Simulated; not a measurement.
# La2Re2K2O6, r2SCAN: a self-consistent calculation at fixed positions

Program: an electronic-structure code (development build), plane waves with its own PAW datasets. The cell is a known structure type with other elements put in, at an estimated volume. It was generated, and needn't be a real material.

## Input

Lengths are in Å, energies in eV and positions fractional. Keys for the starting density, mixing and convergence are left out.

```yaml
crystal:
  lattice:
    - [0.0, 3.977693, 0.0]
    - [6.700974, -1.988846, 0.0]
    - [2.003733, 0.0, -7.155354]
  atoms:
    - { symbol: La, position: [0.65026, 0.30052, 0.91728] }
    - { symbol: La, position: [0.34974, 0.69948, 0.08272] }
    - { symbol: Re, position: [0.00608, 0.01216, 0.22541] }
    - { symbol: Re, position: [0.99392, 0.98784, 0.77459] }
    - { symbol: K, position: [0.35744, 0.71488, 0.5652] }
    - { symbol: K, position: [0.64256, 0.28512, 0.4348] }
    - { symbol: O, position: [0.8345, 0.669, 0.8642] }
    - { symbol: O, position: [0.1655, 0.331, 0.1358] }
    - { symbol: O, position: [0.4941, 0.9882, 0.797] }
    - { symbol: O, position: [0.5059, 0.0118, 0.203] }
    - { symbol: O, position: [0.151, 0.302, 0.7138] }
    - { symbol: O, position: [0.849, 0.698, 0.2862] }
kpoints:
  mp_grid: { grid: [5, 3, 3], shift: [0.5, 0.0, 0.5] }
magnetization:
  spin_polarized: false
scf:
  occupations: { method: fermi_dirac }
  lower_state_search: "off"
hamiltonian:
  pseudopotentials: { kind: paw }
  xc: r2scan
basis:
  ecutwfc: 500
```

## Result

- Free energy: -40795.8914 eV per cell, -3399.6576 eV per atom (its zero depends on the PAW datasets)
- Energy extrapolated to zero smearing: -40795.7574 eV per cell
- Valence electrons: 106
- k-points at the start of the run: 23
- Spin: not polarised

Electrons near each atom are the smooth valence density's integral over a sphere (radii in Å: La 1.40, Re 1.40, K 1.40, O 0.95). The spheres may overlap, only waves up to 11 Å⁻¹ are summed, and the values aren't ionic charges.

| Atom | Electrons |
|---|---|
| La 1 | 8.29 |
| La 2 | 8.29 |
| Re 3 | 13.90 |
| Re 4 | 13.90 |
| K 5 | 7.91 |
| K 6 | 7.91 |
| O 7 | 5.72 |
| O 8 | 5.72 |
| O 9 | 5.81 |
| O 10 | 5.81 |
| O 11 | 5.70 |
| O 12 | 5.70 |

Long-wave Fourier components of the smooth valence density, as its integral over the cell times exp(-iG·r), in electrons:

| h k l | d, Å | Re | Im |
|---|---|---|---|
| 0 0 1 | 7.155 | 13.4 | 0.00 |
| 0 1 0 | 6.453 | 19.4 | 0.00 |
| 0 1 1 | 5.602 | 4.96 | 0.00 |
| 0 1 -1 | 4.255 | 1.43 | 0.00 |
| 1 0 0 | 3.801 | 7.28 | 0.00 |
| 1 -1 0 | 3.801 | 7.28 | 0.00 |
| 0 0 2 | 3.578 | -23.0 | 0.00 |
| 0 1 2 | 3.563 | -22.5 | 0.00 |
| 1 0 1 | 3.473 | 4.03 | 0.00 |
| 1 -1 -1 | 3.473 | 4.03 | 0.00 |
| 0 2 1 | 3.293 | 1.91 | 0.00 |
| 1 0 -1 | 3.252 | 2.69 | 0.00 |
| 1 -1 1 | 3.252 | 2.69 | 0.00 |
| 0 2 0 | 3.226 | -2.70 | 0.00 |

This state isn't known to be the ground state.
